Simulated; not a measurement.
# Rh2B2O6Mg, r2SCAN +U: a self-consistent calculation at fixed positions

Program: an electronic-structure code (development build), plane waves with its own PAW datasets. The cell is a known structure type with other elements put in, at an estimated volume. It was generated, and needn't be a real material.

## Input

Lengths are in Å, energies in eV and positions fractional. Keys for the starting density, mixing and convergence are left out.

```yaml
crystal:
  lattice:
    - [2.369535, 4.104152, 0.0]
    - [-2.369535, 4.104152, 0.0]
    - [0.0, -2.736101, 4.88424]
  atoms:
    - { symbol: Rh, position: [0.22414, 0.22414, 0.67242] }
    - { symbol: Rh, position: [0.77586, 0.77586, 0.32758] }
    - { symbol: B, position: [0.4099, 0.4099, 0.2297] }
    - { symbol: B, position: [0.5901, 0.5901, 0.7703] }
    - { symbol: O, position: [0.2606, 0.7083, 0.2295] }
    - { symbol: O, position: [0.2606, 0.2606, 0.2295] }
    - { symbol: O, position: [0.7083, 0.2606, 0.2295] }
    - { symbol: O, position: [0.7394, 0.2917, 0.7705] }
    - { symbol: O, position: [0.2917, 0.7394, 0.7705] }
    - { symbol: O, position: [0.7394, 0.7394, 0.7705] }
    - { symbol: Mg, position: [0.0, 0.0, 0.0] }
kpoints:
  mp_grid: { grid: [5, 5, 4], shift: [0.5, 0.5, 0.5] }
magnetization:
  spin_polarized: false
scf:
  occupations: { method: fermi_dirac, width: 0.0368 }
  lower_state_search: "off"
hamiltonian:
  pseudopotentials: { kind: paw }
  xc: r2scan
  hubbard:
    projectors: all-electron-ortho-atomic
    sites: [{ species: Rh, l: d, u: 3.74, j: 0.62 }]
basis:
  ecutwfc: 500
```

## Result

- Free energy: -18471.3767 eV per cell, -1679.2161 eV per atom (its zero depends on the PAW datasets)
- Energy extrapolated to zero smearing: -18471.3572 eV per cell
- Valence electrons: 86
- k-points at the start of the run: 30
- Spin: not polarised

Electrons near each atom are the smooth valence density's integral over a sphere (radii in Å: Rh 1.40, B 1.15, O 0.95, Mg 1.40). The spheres may overlap, only waves up to 11 Å⁻¹ are summed, and the values aren't ionic charges.

| Atom | Electrons |
|---|---|
| Rh 1 | 15.79 |
| Rh 2 | 15.79 |
| B 3 | 7.70 |
| B 4 | 7.70 |
| O 5 | 6.05 |
| O 6 | 6.05 |
| O 7 | 6.05 |
| O 8 | 6.05 |
| O 9 | 6.05 |
| O 10 | 6.05 |
| Mg 11 | 11.27 |

Eigenvalues of the Hubbard occupation matrices (for one spin):

- Rh 1 4d: 0.57 0.70 0.72 0.98 0.99
- Rh 2 4d: 0.57 0.70 0.72 0.98 0.99

Long-wave Fourier components of the smooth valence density, as its integral over the cell times exp(-iG·r), in electrons:

| h k l | d, Å | Re | Im |
|---|---|---|---|
| 0 0 1 | 4.884 | 0.11 | 0.00 |
| 0 1 0 | 3.952 | 5.21 | 0.00 |
| 1 1 -1 | 3.952 | 5.21 | 0.00 |
| 1 0 0 | 3.952 | 5.21 | 0.00 |
| 0 1 -1 | 3.581 | -4.33 | 0.00 |
| 1 0 -1 | 3.581 | -4.33 | 0.00 |
| 1 1 0 | 3.581 | -4.32 | 0.00 |
| 0 1 1 | 2.733 | 12.1 | 0.00 |
| 1 1 -2 | 2.733 | 12.1 | 0.00 |
| 1 0 1 | 2.733 | 12.1 | 0.00 |
| 0 0 2 | 2.442 | -27.5 | 0.00 |
| 0 1 -2 | 2.385 | 25.4 | 0.00 |
| 1 0 -2 | 2.385 | 25.4 | 0.00 |
| 1 1 1 | 2.385 | 25.4 | 0.00 |

A later search on this cell and these settings reached a state 7.7 meV per atom lower, so the state above isn't the ground state.
